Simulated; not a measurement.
# Th2Se2, PBE with spin-orbit coupling: a self-consistent calculation at fixed positions

Program: an electronic-structure code (development build), plane waves with its own PAW datasets. The cell is strained, with displaced atoms. It was generated, and needn't be a real material.

## Input

Lengths are in Å, energies in eV and positions fractional. Keys for the starting density, mixing and convergence are left out.

```yaml
crystal:
  lattice:
    - [-2.932387, 0.038091, 2.985853]
    - [2.886242, 0.041943, 2.939708]
    - [0.003852, 5.859155, 0.080033]
  atoms:
    - { symbol: Th, position: [0.95017, 0.000746, 0.511256] }
    - { symbol: Th, position: [0.481575, 0.51362, 0.97873] }
    - { symbol: Se, position: [0.046692, 0.939783, 0.02434] }
    - { symbol: Se, position: [0.525042, 0.52074, 0.455588] }
kpoints:
  mp_grid: { grid: [4, 5, 3], shift: [0.0, 0.5, 0.0] }
magnetization:
  noncollinear: true
  spin_orbit: true
scf:
  occupations: { method: fermi_dirac, width: 0.0222 }
hamiltonian:
  pseudopotentials: { kind: paw_fr }
  xc: pbe
basis:
  ecutwfc: 420
```

## Result

- Free energy: -37557.0555 eV per cell, -9389.2639 eV per atom (its zero depends on the PAW datasets)
- Energy extrapolated to zero smearing: -37557.0527 eV per cell
- Valence electrons: 56
- k-points at the start of the run: 31
- Spin: spinor wavefunctions, with every site's spin moment under 0.01 μB

Electrons near each atom are the smooth valence density's integral over a sphere (radii in Å: Th 1.40, Se 1.40). The spheres may overlap, only waves up to 11 Å⁻¹ are summed, and the values aren't ionic charges.

| Atom | Electrons |
|---|---|
| Th 1 | 8.65 |
| Th 2 | 8.71 |
| Se 3 | 15.45 |
| Se 4 | 15.41 |

Long-wave Fourier components of the smooth valence density, as the integral over the cell of the density times exp(-iG·r), in electrons:

| h k l | d, Å | Re | Im |
|---|---|---|---|
| 0 0 1 | 5.857 | 0.35 | -4.31 |
| 1 0 0 | 4.184 | -0.69 | -0.46 |
| 0 1 0 | 4.118 | -0.79 | 6.98 |
| 1 0 1 | 3.434 | 12.9 | -6.14 |
| 0 1 1 | 3.401 | 13.5 | 4.55 |
| 1 0 -1 | 3.376 | 13.0 | -8.38 |
| 0 1 -1 | 3.338 | 11.5 | 2.00 |
| 1 1 0 | 2.962 | 28.4 | -0.90 |
| 0 0 2 | 2.929 | 26.4 | 2.89 |
| 1 -1 0 | 2.909 | 25.8 | -5.07 |
| 1 1 1 | 2.672 | 0.07 | -0.89 |
| 1 1 -1 | 2.615 | 1.48 | 6.40 |
| 1 -1 -1 | 2.607 | -0.69 | -2.69 |
| 1 -1 1 | 2.604 | -2.95 | -9.51 |

This state isn't known to be the ground state.
